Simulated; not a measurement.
# K3NiTa2O9, PBE +U: a self-consistent calculation at fixed positions

Program: an electronic-structure code (development build), plane waves with its own PAW datasets. The cell is a known structure type with other elements put in, then strained and with its atoms displaced. It was generated, and needn't be a real material.

## Input

Lengths are in Å, energies in eV and positions fractional. Keys for the starting density, mixing and convergence are left out.

```yaml
crystal:
  lattice:
    - [5.675215, 0.041606, -0.082065]
    - [-2.801571, 5.004128, 0.07481]
    - [-0.100882, 0.047946, 6.991294]
  atoms:
    - { symbol: K, position: [0.349363, 0.680404, 0.691092] }
    - { symbol: K, position: [0.647954, 0.36818, 0.342536] }
    - { symbol: K, position: [0.99522, 0.004224, 0.983898] }
    - { symbol: Ni, position: [0.009353, 0.978618, 0.48719] }
    - { symbol: Ta, position: [0.338222, 0.717021, 0.184642] }
    - { symbol: Ta, position: [0.652902, 0.350572, 0.831472] }
    - { symbol: O, position: [0.512106, 0.986012, 0.983883] }
    - { symbol: O, position: [0.996402, 0.534622, 0.004625] }
    - { symbol: O, position: [0.502591, 0.530699, 0.004852] }
    - { symbol: O, position: [0.177643, 0.341752, 0.340425] }
    - { symbol: O, position: [0.690396, 0.83163, 0.340232] }
    - { symbol: O, position: [0.140686, 0.831537, 0.357551] }
    - { symbol: O, position: [0.345516, 0.151197, 0.668876] }
    - { symbol: O, position: [0.840069, 0.665426, 0.674884] }
    - { symbol: O, position: [0.842496, 0.158858, 0.671085] }
kpoints:
  mp_grid: { grid: [4, 4, 3], shift: [0.5, 0.0, 0.5] }
magnetization:
  spin_polarized: false
scf:
  occupations: { method: cold, width: 0.0661 }
  lower_state_search: "off"
hamiltonian:
  pseudopotentials: { kind: paw }
  xc: pbe
  hubbard:
    projectors: all-electron-ortho-atomic
    sites: [{ species: Ni, l: d, u_eff: 2.24 }]
basis:
  ecutwfc: 420
```

## Result

- Free energy: -35427.5072 eV per cell, -2361.8338 eV per atom (its zero depends on the PAW datasets)
- Energy extrapolated to zero smearing: -35427.5067 eV per cell
- Valence electrons: 125
- k-points at the start of the run: 24
- Spin: not polarised

Electrons near each atom are the smooth valence density's integral over a sphere (radii in Å: K 1.40, Ni 1.38, Ta 1.40, O 0.95). The spheres may overlap, only waves up to 11 Å⁻¹ are summed, and the values aren't ionic charges.

| Atom | Electrons |
|---|---|
| K 1 | 7.93 |
| K 2 | 7.93 |
| K 3 | 7.92 |
| Ni 4 | 18.45 |
| Ta 5 | 11.37 |
| Ta 6 | 11.59 |
| O 7 | 5.72 |
| O 8 | 5.66 |
| O 9 | 5.66 |
| O 10 | 5.51 |
| O 11 | 5.62 |
| O 12 | 5.78 |
| O 13 | 5.65 |
| O 14 | 5.65 |
| O 15 | 5.48 |

Eigenvalues of the Hubbard occupation matrices (for one spin):

- Ni 4 3d: 0.52 0.58 0.99 0.99 0.99

Long-wave Fourier components of the smooth valence density, as its integral over the cell times exp(-iG·r), in electrons:

| h k l | d, Å | Re | Im |
|---|---|---|---|
| 0 0 1 | 6.989 | -6.98 | 1.01 |
| 0 1 0 | 5.024 | 7.72 | 8.07 |
| 1 0 0 | 4.972 | 5.24 | 0.21 |
| 1 -1 0 | 4.909 | 8.91 | -6.39 |
| 0 1 1 | 4.106 | -4.75 | -0.28 |
| 1 0 -1 | 4.087 | -7.28 | 3.71 |
| 1 -1 -1 | 4.079 | -27.3 | 5.76 |
| 0 1 -1 | 4.053 | -27.8 | 0.45 |
| 1 0 1 | 4.016 | -28.2 | -0.30 |
| 1 -1 1 | 3.958 | -9.15 | 2.70 |
| 0 0 2 | 3.494 | 5.49 | 7.54 |
| 1 1 0 | 2.903 | 26.4 | -0.83 |
| 1 -1 -2 | 2.891 | 6.89 | -8.74 |
| 0 1 2 | 2.888 | 24.9 | 1.38 |

This state isn't known to be the ground state.
